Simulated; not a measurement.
# Pt2Pb4, a composed functional: a self-consistent calculation at fixed positions

Program: an electronic-structure code (development build), plane waves with its own PAW datasets. The cell is a known structure type with other elements put in, at an estimated volume. It was generated, and needn't be a real material.

## Input

Lengths are in Å, energies in eV and positions fractional. Keys for the starting density, mixing and convergence are left out.

```yaml
crystal:
  lattice:
    - [-3.392431, 3.392431, 2.96393]
    - [3.392431, -3.392431, 2.96393]
    - [3.392431, 3.392431, -2.96393]
  atoms:
    - { symbol: Pt, position: [0.25, 0.25, 0.0] }
    - { symbol: Pt, position: [0.75, 0.75, 0.0] }
    - { symbol: Pb, position: [0.666, 0.166, 0.832] }
    - { symbol: Pb, position: [0.166, 0.334, 0.5] }
    - { symbol: Pb, position: [0.334, 0.834, 0.168] }
    - { symbol: Pb, position: [0.834, 0.666, 0.5] }
kpoints:
  mp_grid: { grid: [4, 4, 4], shift: [0.5, 0.5, 0.5] }
magnetization:
  spin_polarized: false
scf:
  occupations: { method: fermi_dirac }
  lower_state_search: "off"
hamiltonian:
  pseudopotentials: { kind: paw }
  xc: { exchange: pbe, correlation: lda }
basis:
  ecutwfc: 420
```

## Result

- Free energy: -73242.0378 eV per cell, -12207.0063 eV per atom (its zero depends on the PAW datasets)
- Energy extrapolated to zero smearing: -73241.9882 eV per cell
- Valence electrons: 92
- k-points at the start of the run: 11
- Spin: not polarised

Electrons near each atom are the smooth valence density's integral over a sphere (radii in Å: Pt 1.40, Pb 1.40). The spheres may overlap, only waves up to 11 Å⁻¹ are summed, and the values aren't ionic charges.

| Atom | Electrons |
|---|---|
| Pt 1 | 17.05 |
| Pt 2 | 17.05 |
| Pb 3 | 12.11 |
| Pb 4 | 12.11 |
| Pb 5 | 12.11 |
| Pb 6 | 12.11 |

Long-wave Fourier components of the smooth valence density, as its integral over the cell times exp(-iG·r), in electrons:

| h k l | d, Å | Re | Im |
|---|---|---|---|
| 0 0 1 | 4.798 | 18.6 | 0.00 |
| 1 -1 0 | 4.798 | 18.6 | 0.00 |
| 1 -1 1 | 3.392 | 7.68 | 0.00 |
| 1 -1 -1 | 3.392 | 7.68 | 0.00 |
| 1 1 -1 | 2.964 | 7.95 | 0.00 |
| 0 1 1 | 2.701 | 20.1 | 0.00 |
| 0 1 -2 | 2.701 | -20.1 | 0.00 |
| 1 0 1 | 2.701 | -20.1 | 0.00 |
| 1 0 -2 | 2.701 | 20.1 | 0.00 |
| 1 -2 0 | 2.701 | -20.1 | 0.00 |
| 1 -2 1 | 2.701 | 20.1 | 0.00 |
| 2 -1 0 | 2.701 | 20.1 | 0.00 |
| 2 -1 -1 | 2.701 | -20.1 | 0.00 |
| 0 2 -1 | 2.522 | -24.4 | 0.00 |

This state isn't known to be the ground state.
